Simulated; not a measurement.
# Se8Sb2Sc3Pb, PBE: a self-consistent calculation at fixed positions

Program: an electronic-structure code (development build), plane waves with its own PAW datasets. The cell is a known structure type with other elements put in, then strained and with its atoms displaced. It was generated, and needn't be a real material.

## Input

Lengths are in Å, energies in eV and positions fractional. Keys for the starting density, mixing and convergence are left out.

```yaml
crystal:
  lattice:
    - [8.263932, 0.002916, -0.010743]
    - [-4.12944, 7.170702, -0.009598]
    - [-0.008659, -0.013931, 6.683907]
  atoms:
    - { symbol: Se, position: [0.324819, 0.650813, 0.76876] }
    - { symbol: Se, position: [0.672436, 0.328428, 0.231955] }
    - { symbol: Se, position: [0.641795, 0.819984, 0.247087] }
    - { symbol: Se, position: [0.18638, 0.834759, 0.250923] }
    - { symbol: Se, position: [0.188177, 0.344547, 0.233276] }
    - { symbol: Se, position: [0.801275, 0.643484, 0.778187] }
    - { symbol: Se, position: [0.82179, 0.188888, 0.776159] }
    - { symbol: Se, position: [0.345048, 0.164552, 0.776761] }
    - { symbol: Sb, position: [0.326651, 0.662449, 0.385414] }
    - { symbol: Sb, position: [0.66647, 0.324621, 0.600601] }
    - { symbol: Sc, position: [0.486834, 0.992671, 0.998085] }
    - { symbol: Sc, position: [0.989143, 0.494304, 0.002671] }
    - { symbol: Sc, position: [0.494449, 0.504492, 0.99968] }
    - { symbol: Pb, position: [0.002422, 0.005525, 0.489956] }
kpoints:
  mp_grid: { grid: [3, 3, 3], shift: [0.5, 0.5, 0.5] }
magnetization:
  spin_polarized: false
scf:
  occupations: { method: methfessel_paxton, width: 0.0111 }
  lower_state_search: "off"
hamiltonian:
  pseudopotentials: { kind: paw }
  xc: pbe
total_charge: -1
basis:
  ecutwfc: 420
```

## Result

- Free energy: -75036.5428 eV per cell, -5359.7531 eV per atom (its zero depends on the PAW datasets)
- Energy extrapolated to zero smearing: -75036.5428 eV per cell
- Valence electrons: 206
- k-points at the start of the run: 14
- Spin: not polarised

Electrons near each atom are the smooth valence density's integral over a sphere (radii in Å: Se 1.40, Sb 1.40, Sc 1.40, Pb 1.40). The spheres may overlap, only waves up to 11 Å⁻¹ are summed, and the values aren't ionic charges.

| Atom | Electrons |
|---|---|
| Se 1 | 15.15 |
| Se 2 | 15.20 |
| Se 3 | 15.16 |
| Se 4 | 15.18 |
| Se 5 | 15.14 |
| Se 6 | 15.10 |
| Se 7 | 15.21 |
| Se 8 | 15.10 |
| Sb 9 | 13.40 |
| Sb 10 | 13.34 |
| Sc 11 | 9.47 |
| Sc 12 | 9.46 |
| Sc 13 | 9.52 |
| Pb 14 | 11.92 |

Long-wave Fourier components of the smooth valence density, as its integral over the cell times exp(-iG·r), in electrons:

| h k l | d, Å | Re | Im |
|---|---|---|---|
| 0 1 0 | 7.172 | -16.6 | -2.55 |
| 1 0 0 | 7.163 | -19.1 | -1.80 |
| 1 -1 0 | 7.158 | -16.3 | 0.22 |
| 0 0 1 | 6.684 | 8.81 | -2.22 |
| 0 1 -1 | 4.900 | -28.3 | 0.96 |
| 1 0 -1 | 4.897 | 6.21 | 0.57 |
| 1 -1 -1 | 4.886 | -24.6 | -0.30 |
| 1 -1 1 | 4.885 | 6.05 | -1.12 |
| 0 1 1 | 4.880 | 4.13 | -4.21 |
| 1 0 1 | 4.876 | -28.0 | 0.72 |
| 1 1 0 | 4.140 | 25.0 | -5.64 |
| 1 -2 0 | 4.137 | 24.4 | -8.06 |
| 2 -1 0 | 4.132 | 24.4 | -2.46 |
| 0 2 0 | 3.586 | -26.2 | -1.77 |

This state isn't known to be the ground state.
